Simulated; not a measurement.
# BeSnHf, PBE with spin-orbit coupling: a self-consistent calculation at fixed positions

Program: an electronic-structure code (development build), plane waves with its own PAW datasets. The cell is a known structure type with other elements put in, then strained and with its atoms displaced. It was generated, and needn't be a real material.

## Input

Lengths are in Å, energies in eV and positions fractional. Keys for the starting density, mixing and convergence are left out.

```yaml
crystal:
  lattice:
    - [-0.105701, 3.164594, 3.047624]
    - [2.981813, -0.068199, 3.010122]
    - [2.922771, 3.068049, -0.009157]
  atoms:
    - { symbol: Be, position: [0.397399, 0.514296, 0.503293] }
    - { symbol: Sn, position: [0.020927, 0.021792, 0.082242] }
    - { symbol: Hf, position: [0.304887, 0.252105, 0.246648] }
kpoints:
  mp_grid: { grid: [5, 5, 5], shift: [0.5, 0.5, 0.0] }
magnetization:
  noncollinear: true
  spin_orbit: true
scf:
  occupations: { method: fermi_dirac }
hamiltonian:
  pseudopotentials: { kind: paw_fr }
  xc: pbe
basis:
  ecutwfc: 420
```

## Result

- Free energy: -21855.3292 eV per cell, -7285.1097 eV per atom (its zero depends on the PAW datasets)
- Energy extrapolated to zero smearing: -21855.3003 eV per cell
- Valence electrons: 42
- k-points at the start of the run: 63
- Spin: spinor wavefunctions, with every site's spin moment under 0.01 μB

Electrons near each atom are the smooth valence density's integral over a sphere (radii in Å: Be 1.31, Sn 1.40, Hf 1.40). The spheres may overlap, only waves up to 11 Å⁻¹ are summed, and the values aren't ionic charges.

| Atom | Electrons |
|---|---|
| Be 1 | 2.14 |
| Sn 2 | 12.78 |
| Hf 3 | 24.46 |

Long-wave Fourier components of the smooth valence density, as its integral over the cell times exp(-iG·r), in electrons:

| h k l | d, Å | Re | Im |
|---|---|---|---|
| 1 0 0 | 3.626 | 2.07 | -20.1 |
| 0 1 0 | 3.567 | 8.16 | -20.4 |
| 0 0 1 | 3.479 | 7.58 | -23.5 |
| 1 1 1 | 3.463 | 12.0 | 10.9 |
| 1 0 1 | 3.147 | -9.70 | 0.99 |
| 1 1 0 | 3.033 | -7.97 | 4.31 |
| 0 1 1 | 3.002 | -10.3 | -5.17 |
| 1 -1 0 | 2.232 | 19.1 | -4.31 |
| 2 1 1 | 2.193 | 13.9 | -12.9 |
| 0 1 -1 | 2.175 | 19.0 | 1.70 |
| 1 0 -1 | 2.150 | 17.8 | -2.48 |
| 1 2 1 | 2.118 | 15.4 | -8.78 |
| 1 1 2 | 2.116 | 13.7 | -9.34 |
| 2 0 1 | 1.919 | 10.6 | 5.65 |

This state isn't known to be the ground state.
